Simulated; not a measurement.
# Sn3Mg3La3, PBE: a self-consistent calculation at fixed positions

Program: an electronic-structure code (development build), plane waves with its own PAW datasets. The cell is a known structure type with other elements put in, at an estimated volume. It was generated, and needn't be a real material.

## Input

Lengths are in Å, energies in eV and positions fractional. Keys for the starting density, mixing and convergence are left out.

```yaml
crystal:
  lattice:
    - [8.00426, 0.0, 0.0]
    - [-4.00213, 6.931897, 0.0]
    - [0.0, 0.0, 4.839197]
  atoms:
    - { symbol: Sn, position: [0.3333, 0.6667, 0.5] }
    - { symbol: Sn, position: [0.6667, 0.3333, 0.5] }
    - { symbol: Sn, position: [0.0, 0.0, 0.0] }
    - { symbol: Mg, position: [0.2415, 0.0, 0.5] }
    - { symbol: Mg, position: [0.7585, 0.7585, 0.5] }
    - { symbol: Mg, position: [0.0, 0.2415, 0.5] }
    - { symbol: La, position: [0.57829, 0.0, 0.0] }
    - { symbol: La, position: [0.42171, 0.42171, 0.0] }
    - { symbol: La, position: [0.0, 0.57829, 0.0] }
kpoints:
  mp_grid: { grid: [3, 3, 4], shift: [0.0, 0.0, 0.0] }
magnetization:
  spin_polarized: false
scf:
  occupations: { method: fermi_dirac }
  lower_state_search: "off"
hamiltonian:
  pseudopotentials: { kind: paw }
  xc: pbe
basis:
  ecutwfc: 420
```

## Result

- Free energy: -42599.6053 eV per cell, -4733.2895 eV per atom (its zero depends on the PAW datasets)
- Energy extrapolated to zero smearing: -42599.4788 eV per cell
- Valence electrons: 105
- k-points at the start of the run: 12
- Spin: not polarised

Electrons near each atom are the smooth valence density's integral over a sphere (radii in Å: Sn 1.40, Mg 1.40, La 1.40). The spheres may overlap, only waves up to 11 Å⁻¹ are summed, and the values aren't ionic charges.

| Atom | Electrons |
|---|---|
| Sn 1 | 12.32 |
| Sn 2 | 12.32 |
| Sn 3 | 12.30 |
| Mg 4 | 8.84 |
| Mg 5 | 8.84 |
| Mg 6 | 8.84 |
| La 7 | 8.16 |
| La 8 | 8.16 |
| La 9 | 8.16 |

Long-wave Fourier components of the smooth valence density, as the integral over the cell of the density times exp(-iG·r), in electrons:

| h k l | d, Å | Re | Im |
|---|---|---|---|
| 1 0 0 | 6.932 | 3.36 | 0.00 |
| 0 1 0 | 6.932 | 3.36 | 0.00 |
| 1 -1 0 | 6.932 | 3.35 | 0.00 |
| 0 0 1 | 4.839 | -15.3 | 0.00 |
| 1 1 0 | 4.002 | 16.2 | -4.42 |
| 2 -1 0 | 4.002 | 16.2 | 4.42 |
| 1 -2 0 | 4.002 | 16.2 | -4.42 |
| 0 1 1 | 3.968 | 6.86 | 0.00 |
| 0 1 -1 | 3.968 | 6.86 | 0.00 |
| 1 0 1 | 3.968 | 6.86 | 0.00 |
| 1 0 -1 | 3.968 | 6.86 | 0.00 |
| 1 -1 1 | 3.968 | 6.87 | 0.00 |
| 1 -1 -1 | 3.968 | 6.87 | 0.00 |
| 2 0 0 | 3.466 | 2.86 | 0.00 |

This state isn't known to be the ground state.
